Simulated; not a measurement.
# FeO3Ba, PBE: a self-consistent calculation at fixed positions

Program: an electronic-structure code (development build), plane waves with its own PAW datasets. The cell matches entry 4124844 of the Crystallography Open Database, at 1.030 times its volume per atom.

## Input

Lengths are in Å, energies in eV and positions fractional. Keys for the starting density, mixing and convergence are left out.

```yaml
crystal:
  lattice:
    - [4.059817, 0.0, 0.0]
    - [0.0, 4.059817, 0.0]
    - [0.0, 0.0, 4.059817]
  atoms:
    - { symbol: Fe, position: [0.5, 0.5, 0.5] }
    - { symbol: O, position: [0.5, 0.5, 0.0] }
    - { symbol: O, position: [0.0, 0.5, 0.5] }
    - { symbol: O, position: [0.5, 0.0, 0.5] }
    - { symbol: Ba, position: [0.0, 0.0, 0.0] }
kpoints:
  mp_grid: { grid: [5, 5, 5], shift: [0.5, 0.5, 0.5] }
magnetization:
  spin_polarized: false
scf:
  occupations: { method: fermi_dirac }
  lower_state_search: "off"
hamiltonian:
  pseudopotentials: { kind: paw }
  xc: pbe
basis:
  ecutwfc: 420
```

## Result

- Free energy: -12133.1697 eV per cell, -2426.6339 eV per atom (its zero depends on the PAW datasets)
- Energy extrapolated to zero smearing: -12133.0346 eV per cell
- Valence electrons: 44
- k-points at the start of the run: 10
- Spin: not polarised

Electrons near each atom are the smooth valence density's integral over a sphere (radii in Å: Fe 1.40, O 0.95, Ba 1.40). The spheres may overlap, only waves up to 11 Å⁻¹ are summed, and the values aren't ionic charges.

| Atom | Electrons |
|---|---|
| Fe 1 | 15.89 |
| O 2 | 5.56 |
| O 3 | 5.56 |
| O 4 | 5.56 |
| Ba 5 | 7.40 |

Long-wave Fourier components of the smooth valence density, as its integral over the cell times exp(-iG·r), in electrons:

| h k l | d, Å | Re | Im |
|---|---|---|---|
| 0 0 1 | 4.060 | -12.7 | 0.00 |
| 0 1 0 | 4.060 | -12.7 | 0.00 |
| 1 0 0 | 4.060 | -12.7 | 0.00 |
| 0 1 1 | 2.871 | 9.75 | 0.00 |
| 0 1 -1 | 2.871 | 9.75 | 0.00 |
| 1 0 1 | 2.871 | 9.75 | 0.00 |
| 1 0 -1 | 2.871 | 9.75 | 0.00 |
| 1 1 0 | 2.871 | 9.75 | 0.00 |
| 1 -1 0 | 2.871 | 9.75 | 0.00 |
| 1 1 1 | 2.344 | 3.18 | 0.00 |
| 1 1 -1 | 2.344 | 3.18 | 0.00 |
| 1 -1 1 | 2.344 | 3.18 | 0.00 |
| 1 -1 -1 | 2.344 | 3.18 | 0.00 |
| 0 0 2 | 2.030 | 18.6 | 0.00 |

This state isn't known to be the ground state.
